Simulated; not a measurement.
# Os4F24K4, a composed functional: a self-consistent calculation at fixed positions

Program: an electronic-structure code (development build), plane waves with its own PAW datasets. The cell is a slab in vacuum. It was generated, and needn't be a real material.

## Input

Lengths are in Å, energies in eV and positions fractional. Keys for the starting density, mixing and convergence are left out.

```yaml
crystal:
  lattice:
    - [4.905985, 0.0, 0.0]
    - [-0.753449, 4.898558, 0.0]
    - [0.0, 0.0, 26.985805]
  atoms:
    - { symbol: Os, position: [0.914356, 0.957235, 0.070488] }
    - { symbol: Os, position: [0.719457, 0.867086, 0.253304] }
    - { symbol: Os, position: [0.504596, 0.789571, 0.436721] }
    - { symbol: Os, position: [0.301581, 0.715886, 0.6188] }
    - { symbol: F, position: [0.594294, 0.731447, 0.087824] }
    - { symbol: F, position: [0.425227, 0.650778, 0.267022] }
    - { symbol: F, position: [0.200348, 0.541897, 0.454297] }
    - { symbol: F, position: [0.011494, 0.471527, 0.637068] }
    - { symbol: F, position: [0.06971, 0.69487, 0.029841] }
    - { symbol: F, position: [0.87756, 0.616371, 0.214539] }
    - { symbol: F, position: [0.656303, 0.518583, 0.399026] }
    - { symbol: F, position: [0.454778, 0.428078, 0.582393] }
    - { symbol: F, position: [0.769037, 0.089038, 0.019814] }
    - { symbol: F, position: [0.560869, 0.009233, 0.202915] }
    - { symbol: F, position: [0.376811, 0.933596, 0.386052] }
    - { symbol: F, position: [0.150212, 0.818156, 0.56428] }
    - { symbol: F, position: [0.22149, 0.190693, 0.054377] }
    - { symbol: F, position: [0.035745, 0.088208, 0.235749] }
    - { symbol: F, position: [0.823923, 0.985283, 0.413735] }
    - { symbol: F, position: [0.596643, 0.900896, 0.600455] }
    - { symbol: F, position: [0.774921, 0.21348, 0.109697] }
    - { symbol: F, position: [0.594806, 0.150975, 0.29213] }
    - { symbol: F, position: [0.37667, 0.046422, 0.472621] }
    - { symbol: F, position: [0.164387, 0.968302, 0.653591] }
    - { symbol: F, position: [0.071799, 0.830185, 0.124107] }
    - { symbol: F, position: [0.875148, 0.733534, 0.306105] }
    - { symbol: F, position: [0.658179, 0.661333, 0.486868] }
    - { symbol: F, position: [0.466898, 0.560884, 0.671172] }
    - { symbol: K, position: [0.332246, 0.427287, 0.163301] }
    - { symbol: K, position: [0.126497, 0.329928, 0.345808] }
    - { symbol: K, position: [0.900677, 0.243361, 0.526038] }
    - { symbol: K, position: [0.701716, 0.162211, 0.710918] }
kpoints:
  mp_grid: { grid: [4, 4, 1], shift: [0.0, 0.5, 0.0] }
magnetization:
  spin_polarized: false
scf:
  occupations: { method: fermi_dirac }
  lower_state_search: "off"
hamiltonian:
  pseudopotentials: { kind: paw }
  xc: { exchange: r2scan, correlation: pbe }
basis:
  ecutwfc: 500
```

## Result

- Free energy: -71182.0334 eV per cell, -2224.4385 eV per atom (its zero depends on the PAW datasets)
- Energy extrapolated to zero smearing: -71181.4198 eV per cell
- Valence electrons: 268
- k-points at the start of the run: 8
- Spin: not polarised

Electrons near each atom are the smooth valence density's integral over a sphere (radii in Å: Os 1.40, F 0.96, K 1.40). The spheres may overlap, only waves up to 11 Å⁻¹ are summed, and the values aren't ionic charges.

| Atom | Electrons |
|---|---|
| Os 1 | 16.61 |
| Os 2 | 16.93 |
| Os 3 | 17.18 |
| Os 4 | 17.31 |
| F 5 | 6.79 |
| F 6 | 6.92 |
| F 7 | 6.82 |
| F 8 | 6.86 |
| F 9 | 6.72 |
| F 10 | 6.79 |
| F 11 | 6.78 |
| F 12 | 6.77 |
| F 13 | 6.87 |
| F 14 | 6.87 |
| F 15 | 6.92 |
| F 16 | 6.89 |
| F 17 | 6.80 |
| F 18 | 6.82 |
| F 19 | 6.84 |
| F 20 | 6.97 |
| F 21 | 6.79 |
| F 22 | 6.77 |
| F 23 | 6.85 |
| F 24 | 6.88 |
| F 25 | 6.83 |
| F 26 | 6.85 |
| F 27 | 6.91 |
| F 28 | 6.85 |
| K 29 | 7.80 |
| K 30 | 7.80 |
| K 31 | 7.79 |
| K 32 | 7.78 |

Long-wave Fourier components of the smooth valence density, as its integral over the cell times exp(-iG·r), in electrons:

| h k l | d, Å | Re | Im |
|---|---|---|---|
| 0 0 1 | 26.986 | -55.1 | -69.8 |
| 0 0 2 | 13.493 | 15.0 | -59.2 |
| 0 0 3 | 8.995 | 23.5 | -9.65 |
| 0 0 4 | 6.747 | -8.75 | -3.93 |
| 0 0 5 | 5.397 | 7.59 | -69.9 |
| 0 1 0 | 4.899 | 28.8 | 42.3 |
| 1 0 0 | 4.849 | -11.1 | 12.4 |
| 0 1 1 | 4.820 | 28.6 | -42.1 |
| 0 1 -1 | 4.820 | 4.22 | -0.83 |
| 1 0 1 | 4.772 | 62.1 | 14.4 |
| 1 0 -1 | 4.772 | 8.37 | 19.9 |
| 0 1 2 | 4.604 | 10.4 | 2.18 |
| 0 1 -2 | 4.604 | -3.83 | 10.0 |
| 1 0 2 | 4.563 | -6.27 | -28.6 |

This state isn't known to be the ground state.
